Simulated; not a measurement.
# Br6C2H2W, a composed functional: a self-consistent calculation at fixed positions

Program: an electronic-structure code (development build), plane waves with its own PAW datasets. The cell is a crystal's, with a point defect. It was generated, and needn't be a real material.

## Input

Lengths are in Å, energies in eV and positions fractional. Keys for the starting density, mixing and convergence are left out.

```yaml
crystal:
  lattice:
    - [3.238181, 5.563436, -0.07373]
    - [-3.084409, 5.474656, -0.084189]
    - [0.01205, -0.105048, 7.459738]
  atoms:
    - { symbol: Br, position: [0.691274, 0.938219, 0.015341] }
    - { symbol: Br, position: [0.069977, 0.609785, 0.489466] }
    - { symbol: Br, position: [0.371674, 0.688978, 0.996645] }
    - { symbol: Br, position: [0.312463, 0.058752, 0.505247] }
    - { symbol: Br, position: [0.941926, 0.359377, 0.007418] }
    - { symbol: Br, position: [0.632843, 0.320459, 0.495152] }
    - { symbol: C, position: [0.677992, 0.664289, 0.090465] }
    - { symbol: C, position: [0.340095, 0.321743, 0.580649] }
    - { symbol: H, position: [0.668428, 0.659453, 0.23247] }
    - { symbol: H, position: [0.340969, 0.327027, 0.738478] }
    - { symbol: W, position: [0.308967, 0.348035, 0.252045] }
kpoints:
  mp_grid: { grid: [3, 4, 3], shift: [0.5, 0.5, 0.5] }
magnetization:
  spin_polarized: false
scf:
  occupations: { method: fermi_dirac }
  lower_state_search: "off"
hamiltonian:
  pseudopotentials: { kind: paw }
  xc: { exchange: { b88: 0.47, slater: 0.53 }, correlation: pbe }
basis:
  ecutwfc: 420
```

## Result

- Free energy: -27053.7735 eV per cell, -2459.4340 eV per atom (its zero depends on the PAW datasets)
- Energy extrapolated to zero smearing: -27053.7325 eV per cell
- Valence electrons: 66
- k-points at the start of the run: 18
- Spin: not polarised

Electrons near each atom are the smooth valence density's integral over a sphere (radii in Å: Br 1.40, C 1.06, H 0.66, W 1.40). The spheres may overlap, only waves up to 11 Å⁻¹ are summed, and the values aren't ionic charges.

| Atom | Electrons |
|---|---|
| Br 1 | 6.23 |
| Br 2 | 6.44 |
| Br 3 | 6.10 |
| Br 4 | 6.36 |
| Br 5 | 6.20 |
| Br 6 | 6.19 |
| C 7 | 4.13 |
| C 8 | 4.15 |
| H 9 | 0.88 |
| H 10 | 0.75 |
| W 11 | 12.33 |

Long-wave Fourier components of the smooth valence density, as its integral over the cell times exp(-iG·r), in electrons:

| h k l | d, Å | Re | Im |
|---|---|---|---|
| 0 0 1 | 7.457 | -0.28 | -13.8 |
| 1 0 0 | 5.552 | -9.63 | -10.6 |
| 1 1 0 | 5.516 | -11.8 | 8.86 |
| 0 1 0 | 5.419 | -12.3 | -9.86 |
| 1 1 -1 | 4.496 | -4.76 | -15.7 |
| 1 0 -1 | 4.477 | 5.39 | 6.93 |
| 1 0 1 | 4.430 | -4.37 | 13.2 |
| 0 1 -1 | 4.420 | 5.07 | 3.93 |
| 1 1 1 | 4.375 | 5.59 | -3.41 |
| 0 1 1 | 4.348 | -3.48 | 16.1 |
| 0 0 2 | 3.729 | 15.0 | -5.31 |
| 2 1 0 | 3.218 | 5.58 | 1.71 |
| 1 -1 0 | 3.160 | 5.31 | 2.11 |
| 1 2 0 | 3.140 | 5.22 | -0.36 |

This state isn't known to be the ground state.
